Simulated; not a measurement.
# Cd3Nb, LDA: a self-consistent calculation at fixed positions

Program: an electronic-structure code (development build), plane waves with its own PAW datasets. The cell is a known structure type with other elements put in, at an estimated volume. It was generated, and needn't be a real material.

## Input

Lengths are in Å, energies in eV and positions fractional. Keys for the starting density, mixing and convergence are left out.

```yaml
crystal:
  lattice:
    - [4.45012004, 0.0, 0.0]
    - [0.0, 4.45012004, 0.0]
    - [0.0, 0.0, 4.45012004]
  atoms:
    - { symbol: Cd, position: [0.0, 0.5, 0.5] }
    - { symbol: Cd, position: [0.5, 0.0, 0.5] }
    - { symbol: Cd, position: [0.5, 0.5, 0.0] }
    - { symbol: Nb, position: [0.0, 0.0, 0.0] }
kpoints:
  mp_grid: { grid: [4, 4, 4], shift: [0.0, 0.0, 0.0] }
magnetization:
  spin_polarized: false
scf:
  occupations: { method: gaussian, width: 0.2575 }
  lower_state_search: "off"
hamiltonian:
  pseudopotentials: { kind: paw }
  xc: lda
basis:
  ecutwfc: 420
```

## Result

- Free energy: -28795.1828 eV per cell, -7198.7957 eV per atom (its zero depends on the PAW datasets)
- Energy extrapolated to zero smearing: -28795.1592 eV per cell
- Valence electrons: 73
- k-points at the start of the run: 10
- Spin: not polarised

Electrons near each atom are the smooth valence density's integral over a sphere (radii in Å: Cd 1.40, Nb 1.40). The spheres may overlap, only waves up to 11 Å⁻¹ are summed, and the values aren't ionic charges.

| Atom | Electrons |
|---|---|
| Cd 1 | 18.76 |
| Cd 2 | 18.76 |
| Cd 3 | 18.76 |
| Nb 4 | 10.99 |

Long-wave Fourier components of the smooth valence density, as its integral over the cell times exp(-iG·r), in electrons:

| h k l | d, Å | Re | Im |
|---|---|---|---|
| 0 0 1 | 4.450 | -7.02 | 0.00 |
| 0 1 0 | 4.450 | -7.02 | 0.00 |
| 1 0 0 | 4.450 | -7.02 | 0.00 |
| 0 1 1 | 3.147 | -6.89 | 0.00 |
| 0 1 -1 | 3.147 | -6.89 | 0.00 |
| 1 0 1 | 3.147 | -6.89 | 0.00 |
| 1 0 -1 | 3.147 | -6.89 | 0.00 |
| 1 1 0 | 3.147 | -6.89 | 0.00 |
| 1 -1 0 | 3.147 | -6.89 | 0.00 |
| 1 1 1 | 2.569 | 41.3 | 0.00 |
| 1 1 -1 | 2.569 | 41.3 | 0.00 |
| 1 -1 1 | 2.569 | 41.3 | 0.00 |
| 1 -1 -1 | 2.569 | 41.3 | 0.00 |
| 0 0 2 | 2.225 | 35.7 | 0.00 |

This state isn't known to be the ground state.
